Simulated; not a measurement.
# Al3Tm2Si2, PBE: a self-consistent calculation at fixed positions

Program: an electronic-structure code (development build), plane waves with its own PAW datasets. The cell is strained, with displaced atoms. It was generated, and needn't be a real material.

## Input

Lengths are in Å, energies in eV and positions fractional. Keys for the starting density, mixing and convergence are left out.

```yaml
crystal:
  lattice:
    - [0.025265, 4.025332, -0.00972]
    - [5.204455, -1.981001, 0.069482]
    - [1.152353, 0.023124, -6.39139]
  atoms:
    - { symbol: Al, position: [0.020201, 0.00084, 0.98595] }
    - { symbol: Tm, position: [0.523957, 0.212326, 0.682019] }
    - { symbol: Tm, position: [0.420498, 0.833229, 0.337496] }
    - { symbol: Al, position: [0.327036, 0.59155, 0.875004] }
    - { symbol: Al, position: [0.663026, 0.362197, 0.161312] }
    - { symbol: Si, position: [0.063347, 0.216849, 0.371922] }
    - { symbol: Si, position: [0.949254, 0.833146, 0.634454] }
kpoints:
  mp_grid: { grid: [5, 4, 3], shift: [0.5, 0.5, 0.5] }
magnetization:
  spin_polarized: false
scf:
  occupations: { method: fermi_dirac }
  lower_state_search: "off"
hamiltonian:
  pseudopotentials: { kind: paw }
  xc: pbe
basis:
  ecutwfc: 420
```

## Result

- Free energy: -28708.4966 eV per cell, -4101.2138 eV per atom (its zero depends on the PAW datasets)
- Energy extrapolated to zero smearing: -28708.1586 eV per cell
- Valence electrons: 63
- k-points at the start of the run: 30
- Spin: not polarised

Electrons near each atom are the smooth valence density's integral over a sphere (radii in Å: Al 1.40, Tm 1.40, Si 1.40). The spheres may overlap, only waves up to 11 Å⁻¹ are summed, and the values aren't ionic charges.

| Atom | Electrons |
|---|---|
| Al 1 | 2.12 |
| Tm 2 | 21.11 |
| Tm 3 | 21.05 |
| Al 4 | 1.98 |
| Al 5 | 2.15 |
| Si 6 | 3.58 |
| Si 7 | 3.58 |

Long-wave Fourier components of the smooth valence density, as its integral over the cell times exp(-iG·r), in electrons:

| h k l | d, Å | Re | Im |
|---|---|---|---|
| 0 0 1 | 6.405 | -18.9 | 1.17 |
| 0 1 0 | 5.146 | 15.6 | -2.81 |
| 0 1 1 | 4.380 | 18.3 | -4.19 |
| 1 0 0 | 3.763 | -29.6 | -6.19 |
| 1 -1 0 | 3.734 | -18.7 | -7.00 |
| 0 1 -1 | 3.722 | -32.3 | 2.56 |
| 1 0 1 | 3.341 | 4.20 | 0.72 |
| 1 -1 -1 | 3.306 | -12.5 | -5.15 |
| 0 0 2 | 3.203 | -18.0 | 2.43 |
| 1 0 -1 | 3.156 | 21.2 | 5.21 |
| 1 -1 1 | 3.151 | 30.5 | 8.34 |
| 0 1 2 | 2.946 | -27.5 | 7.80 |
| 1 1 0 | 2.626 | -1.03 | -0.06 |
| 1 -2 0 | 2.596 | 11.9 | 5.62 |

This state isn't known to be the ground state.
